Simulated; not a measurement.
# Se2SbTl, PBE: a self-consistent calculation at fixed positions

Program: an electronic-structure code (development build), plane waves with its own PAW datasets. The cell is a known structure type with other elements put in, then strained and with its atoms displaced. It was generated, and needn't be a real material.

## Input

Lengths are in Å, energies in eV and positions fractional. Keys for the starting density, mixing and convergence are left out.

```yaml
crystal:
  lattice:
    - [2.102609, 3.621079, -0.043763]
    - [-2.07217, 3.603505, -0.01217]
    - [-0.065605, -2.464879, 7.485986]
  atoms:
    - { symbol: Se, position: [0.176025, 0.156486, 0.692727] }
    - { symbol: Se, position: [0.818375, 0.714263, 0.256931] }
    - { symbol: Sb, position: [0.548315, 0.465483, 0.54602] }
    - { symbol: Tl, position: [0.931599, 0.119119, 0.02375] }
kpoints:
  mp_grid: { grid: [5, 5, 3], shift: [0.5, 0.5, 0.5] }
magnetization:
  spin_polarized: false
scf:
  occupations: { method: fermi_dirac }
  lower_state_search: "off"
hamiltonian:
  pseudopotentials: { kind: paw }
  xc: pbe
basis:
  ecutwfc: 420
```

## Result

- Free energy: -28866.4873 eV per cell, -7216.6218 eV per atom (its zero depends on the PAW datasets)
- Energy extrapolated to zero smearing: -28866.4768 eV per cell
- Valence electrons: 60
- k-points at the start of the run: 38
- Spin: not polarised

Electrons near each atom are the smooth valence density's integral over a sphere (radii in Å: Se 1.40, Sb 1.40, Tl 1.40). The spheres may overlap, only waves up to 11 Å⁻¹ are summed, and the values aren't ionic charges.

| Atom | Electrons |
|---|---|
| Se 1 | 15.19 |
| Se 2 | 14.95 |
| Sb 3 | 13.07 |
| Tl 4 | 11.26 |

Long-wave Fourier components of the smooth valence density, as its integral over the cell times exp(-iG·r), in electrons:

| h k l | d, Å | Re | Im |
|---|---|---|---|
| 0 0 1 | 7.466 | -7.38 | 1.08 |
| 0 0 2 | 3.733 | -4.87 | -15.0 |
| 1 1 -1 | 3.574 | -11.4 | -6.01 |
| 1 0 0 | 3.569 | 8.28 | 6.51 |
| 0 1 0 | 3.559 | 0.20 | -5.92 |
| 1 0 -1 | 3.472 | -6.29 | 7.39 |
| 0 1 -1 | 3.423 | -7.83 | -5.48 |
| 1 1 0 | 3.422 | -0.21 | -11.0 |
| 1 1 -2 | 3.057 | 36.3 | 6.37 |
| 0 1 1 | 3.036 | 30.5 | 4.89 |
| 1 0 1 | 3.016 | 31.2 | 0.16 |
| 1 0 -2 | 2.848 | -4.12 | 2.31 |
| 0 1 -2 | 2.800 | 4.50 | -8.31 |
| 1 1 1 | 2.791 | 10.7 | 8.63 |

This state isn't known to be the ground state.
